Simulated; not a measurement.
# Pr3InN, PBE +U: a self-consistent calculation at fixed positions

Program: an electronic-structure code (development build), plane waves with its own PAW datasets. The cell is strained, with displaced atoms. It was generated, and needn't be a real material.

## Input

Lengths are in Å, energies in eV and positions fractional. Keys for the starting density, mixing and convergence are left out.

```yaml
crystal:
  lattice:
    - [4.837085, 0.014343, -0.016119]
    - [0.014343, 4.89177, -0.01649]
    - [-0.016119, -0.01649, 5.020426]
  atoms:
    - { symbol: Pr, position: [0.522384, 0.47728, 0.986888], spin: 2.0 }
    - { symbol: Pr, position: [0.990253, 0.493796, 0.507741], spin: 2.0 }
    - { symbol: Pr, position: [0.497764, 0.999954, 0.498331], spin: 2.0 }
    - { symbol: In, position: [0.03041, 0.979423, 0.99087] }
    - { symbol: "N", position: [0.489542, 0.507118, 0.494357] }
kpoints:
  mp_grid: { grid: [4, 4, 4], shift: [0.0, 0.5, 0.5] }
magnetization:
  spin_polarized: true
scf:
  occupations: { method: fermi_dirac }
hamiltonian:
  pseudopotentials: { kind: paw }
  xc: pbe
  hubbard:
    projectors: all-electron-ortho-atomic
    sites: [{ species: Pr, l: f, u_eff: 4.96 }]
basis:
  ecutwfc: 420
```

## Result

- Free energy: -26787.5537 eV per cell, -5357.5107 eV per atom (its zero depends on the PAW datasets)
- Energy extrapolated to zero smearing: -26787.5162 eV per cell
- Valence electrons: 57
- k-points at the start of the run: 32
- Spin: collinear
- Total spin moment of the cell: about 6.2 μB

Electrons near each atom are the smooth valence density's integral over a sphere (radii in Å: Pr 1.40, In 1.40, N 1.02). The spheres may overlap, only waves up to 11 Å⁻¹ are summed, and the values aren't ionic charges. The spin moments are the program's own, from other spheres that don't overlap.

| Atom | Electrons | Spin moment, μB |
|---|---|---|
| Pr 1 | 10.49 | 1.94 |
| Pr 2 | 10.54 | 1.92 |
| Pr 3 | 10.53 | 1.92 |
| In 4 | 11.56 | -0.04 |
| N 5 | 4.90 | -0.06 |

Long-wave Fourier components of the smooth valence density, as its integral over the cell times exp(-iG·r), in electrons:

| h k l | d, Å | Re | Im |
|---|---|---|---|
| 0 0 1 | 5.020 | -3.23 | 1.57 |
| 0 1 0 | 4.892 | -3.10 | -0.10 |
| 1 0 0 | 4.837 | -3.19 | -0.57 |
| 0 1 -1 | 3.515 | 5.70 | 0.57 |
| 1 0 -1 | 3.495 | 5.66 | -1.22 |
| 0 1 1 | 3.492 | 5.76 | -0.08 |
| 1 0 1 | 3.472 | 5.62 | -0.29 |
| 1 1 0 | 3.450 | 5.67 | -1.20 |
| 1 -1 0 | 3.429 | 4.94 | -4.31 |
| 1 1 -1 | 2.856 | 19.3 | -0.44 |
| 1 -1 1 | 2.832 | 18.8 | -3.36 |
| 1 -1 -1 | 2.832 | 18.3 | -4.32 |
| 1 1 1 | 2.831 | 19.1 | 0.61 |
| 0 0 2 | 2.510 | 21.6 | 1.29 |

This state isn't known to be the ground state. An open f shell has many self-consistent states, and a run often ends in a higher one.
